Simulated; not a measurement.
# Cl6C2H2, a composed functional: a self-consistent calculation at fixed positions

Program: an electronic-structure code (development build), plane waves with its own PAW datasets. The cell is a known structure type with other elements put in, at an estimated volume. It was generated, and needn't be a real material.

## Input

Lengths are in Å, energies in eV and positions fractional. Keys for the starting density, mixing and convergence are left out.

```yaml
crystal:
  lattice:
    - [5.964176, 0.0, 0.0]
    - [-2.982088, 5.165132, 0.0]
    - [0.0, 0.0, 6.75705]
  atoms:
    - { symbol: Cl, position: [0.69166, 0.63432, 0.0] }
    - { symbol: Cl, position: [0.05734, 0.69166, 0.5] }
    - { symbol: Cl, position: [0.36568, 0.05734, 0.0] }
    - { symbol: Cl, position: [0.30834, 0.36568, 0.5] }
    - { symbol: Cl, position: [0.94266, 0.30834, 0.0] }
    - { symbol: Cl, position: [0.63432, 0.94266, 0.5] }
    - { symbol: C, position: [0.6667, 0.3333, 0.08] }
    - { symbol: C, position: [0.3334, 0.6667, 0.58] }
    - { symbol: H, position: [0.6667, 0.3333, 0.231] }
    - { symbol: H, position: [0.3334, 0.6667, 0.731] }
kpoints:
  mp_grid: { grid: [4, 4, 3], shift: [0.0, 0.0, 0.0] }
magnetization:
  spin_polarized: false
scf:
  occupations: { method: methfessel_paxton, width: 0.089 }
  lower_state_search: "off"
hamiltonian:
  pseudopotentials: { kind: paw }
  xc: { exchange: rpw86, correlation: lda }
basis:
  ecutwfc: 420
```

## Result

- Free energy: -7233.3834 eV per cell, -723.3383 eV per atom (its zero depends on the PAW datasets)
- Energy extrapolated to zero smearing: -7233.3834 eV per cell
- Valence electrons: 52
- k-points at the start of the run: 26
- Spin: not polarised

Electrons near each atom are the smooth valence density's integral over a sphere (radii in Å: Cl 1.28, C 1.06, H 0.66). The spheres may overlap, only waves up to 11 Å⁻¹ are summed, and the values aren't ionic charges.

| Atom | Electrons |
|---|---|
| Cl 1 | 6.30 |
| Cl 2 | 6.30 |
| Cl 3 | 6.30 |
| Cl 4 | 6.30 |
| Cl 5 | 6.30 |
| Cl 6 | 6.30 |
| C 7 | 4.23 |
| C 8 | 4.23 |
| H 9 | 0.99 |
| H 10 | 0.99 |

Long-wave Fourier components of the smooth valence density, as its integral over the cell times exp(-iG·r), in electrons:

| h k l | d, Å | Re | Im |
|---|---|---|---|
| 0 1 0 | 5.165 | -4.92 | 0.00 |
| 1 0 0 | 5.165 | -4.92 | 0.00 |
| 1 -1 0 | 5.165 | -4.92 | 0.00 |
| 0 1 1 | 4.104 | -3.57 | -9.55 |
| 0 1 -1 | 4.104 | 3.57 | -9.55 |
| 1 0 1 | 4.104 | 3.57 | 9.55 |
| 1 0 -1 | 4.104 | -3.57 | 9.55 |
| 1 -1 1 | 4.104 | -3.57 | -9.55 |
| 1 -1 -1 | 4.104 | 3.57 | -9.55 |
| 0 0 2 | 3.378 | 25.0 | -4.74 |
| 1 1 0 | 2.982 | -3.74 | 0.00 |
| 1 -2 0 | 2.982 | -3.75 | 0.00 |
| 2 -1 0 | 2.982 | -3.74 | 0.00 |
| 0 1 2 | 2.827 | -1.06 | 1.83 |

This state isn't known to be the ground state.
